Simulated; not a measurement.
# ZrF6Cs2, PBE: a self-consistent calculation at fixed positions

Program: an electronic-structure code (development build), plane waves with its own PAW datasets. The cell matches entry 1534287 of the Crystallography Open Database, at 1.040 times its volume per atom.

## Input

Lengths are in Å, energies in eV and positions fractional. Keys for the starting density, mixing and convergence are left out.

```yaml
crystal:
  lattice:
    - [3.24667, 5.623394, 0.0]
    - [-3.24667, 5.623394, 0.0]
    - [0.0, 0.0, 5.075138]
  atoms:
    - { symbol: Zr, position: [0.0, 0.0, 0.0] }
    - { symbol: F, position: [0.16, 0.68, 0.198] }
    - { symbol: F, position: [0.16, 0.16, 0.198] }
    - { symbol: F, position: [0.68, 0.16, 0.198] }
    - { symbol: F, position: [0.84, 0.32, 0.802] }
    - { symbol: F, position: [0.32, 0.84, 0.802] }
    - { symbol: F, position: [0.84, 0.84, 0.802] }
    - { symbol: Cs, position: [0.3333, 0.3334, 0.692] }
    - { symbol: Cs, position: [0.6667, 0.6666, 0.308] }
kpoints:
  mp_grid: { grid: [3, 3, 4], shift: [0.0, 0.0, 0.0] }
magnetization:
  spin_polarized: false
scf:
  occupations: { method: fermi_dirac }
  lower_state_search: "off"
hamiltonian:
  pseudopotentials: { kind: paw }
  xc: pbe
basis:
  ecutwfc: 420
```

## Result

- Free energy: -20389.4646 eV per cell, -2265.4961 eV per atom (its zero depends on the PAW datasets)
- Energy extrapolated to zero smearing: -20389.4646 eV per cell
- Valence electrons: 72
- k-points at the start of the run: 14
- Spin: not polarised

Electrons near each atom are the smooth valence density's integral over a sphere (radii in Å: Zr 1.40, F 0.96, Cs 1.40). The spheres may overlap, only waves up to 11 Å⁻¹ are summed, and the values aren't ionic charges.

| Atom | Electrons |
|---|---|
| Zr 1 | 10.26 |
| F 2 | 6.71 |
| F 3 | 6.71 |
| F 4 | 6.71 |
| F 5 | 6.71 |
| F 6 | 6.71 |
| F 7 | 6.71 |
| Cs 8 | 6.69 |
| Cs 9 | 6.69 |

Long-wave Fourier components of the smooth valence density, as its integral over the cell times exp(-iG·r), in electrons:

| h k l | d, Å | Re | Im |
|---|---|---|---|
| 0 1 0 | 5.623 | 11.4 | 0.00 |
| 1 0 0 | 5.623 | 11.4 | 0.00 |
| 1 1 0 | 5.623 | 11.4 | 0.00 |
| 0 0 1 | 5.075 | 17.1 | 0.00 |
| 0 1 1 | 3.768 | 9.22 | 0.00 |
| 0 1 -1 | 3.768 | 13.2 | 0.00 |
| 1 0 1 | 3.768 | 9.23 | 0.00 |
| 1 0 -1 | 3.768 | 13.2 | 0.00 |
| 1 1 1 | 3.768 | 13.2 | 0.00 |
| 1 1 -1 | 3.768 | 9.23 | 0.00 |
| 1 -1 0 | 3.247 | 1.89 | 0.00 |
| 1 2 0 | 3.247 | 1.89 | 0.00 |
| 2 1 0 | 3.247 | 1.89 | 0.00 |
| 0 2 0 | 2.812 | -13.1 | 0.00 |

This state isn't known to be the ground state.
